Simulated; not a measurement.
# LaSr, PBE: a self-consistent calculation at fixed positions

Program: an electronic-structure code (development build), plane waves with its own PAW datasets. The cell is a known structure type with other elements put in, at an estimated volume. It was generated, and needn't be a real material.

## Input

Lengths are in Å, energies in eV and positions fractional. Keys for the starting density, mixing and convergence are left out.

```yaml
crystal:
  lattice:
    - [0.0, 3.154928, 3.154928]
    - [3.154928, 0.0, 3.154928]
    - [3.154928, 3.154928, 0.0]
  atoms:
    - { symbol: La, position: [0.0, 0.0, 0.0] }
    - { symbol: Sr, position: [0.5, 0.5, 0.5] }
kpoints:
  mp_grid: { grid: [5, 5, 5], shift: [0.0, 0.0, 0.0] }
magnetization:
  spin_polarized: false
scf:
  occupations: { method: fermi_dirac }
  lower_state_search: "off"
hamiltonian:
  pseudopotentials: { kind: paw }
  xc: pbe
basis:
  ecutwfc: 420
```

## Result

- Free energy: -9792.2798 eV per cell, -4896.1399 eV per atom (its zero depends on the PAW datasets)
- Energy extrapolated to zero smearing: -9792.2304 eV per cell
- Valence electrons: 21
- k-points at the start of the run: 10
- Spin: not polarised

Electrons near each atom are the smooth valence density's integral over a sphere (radii in Å: La 1.40, Sr 1.40). The spheres may overlap, only waves up to 11 Å⁻¹ are summed, and the values aren't ionic charges.

| Atom | Electrons |
|---|---|
| La 1 | 8.39 |
| Sr 2 | 8.32 |

Long-wave Fourier components of the smooth valence density, as its integral over the cell times exp(-iG·r), in electrons:

| h k l | d, Å | Re | Im |
|---|---|---|---|
| 0 0 1 | 3.643 | -0.34 | 0.00 |
| 0 1 0 | 3.643 | -0.34 | 0.00 |
| 1 0 0 | 3.643 | -0.34 | 0.00 |
| 1 1 1 | 3.643 | -0.34 | 0.00 |
| 0 1 1 | 3.155 | 9.01 | 0.00 |
| 1 0 1 | 3.155 | 9.01 | 0.00 |
| 1 1 0 | 3.155 | 9.01 | 0.00 |
| 1 2 1 | 2.231 | 5.05 | 0.00 |
| 2 1 1 | 2.231 | 5.05 | 0.00 |
| 0 1 -1 | 2.231 | 5.05 | 0.00 |
| 1 0 -1 | 2.231 | 5.05 | 0.00 |
| 1 1 2 | 2.231 | 5.05 | 0.00 |
| 1 -1 0 | 2.231 | 5.05 | 0.00 |
| 1 2 2 | 1.903 | -0.88 | 0.00 |

This state isn't known to be the ground state.
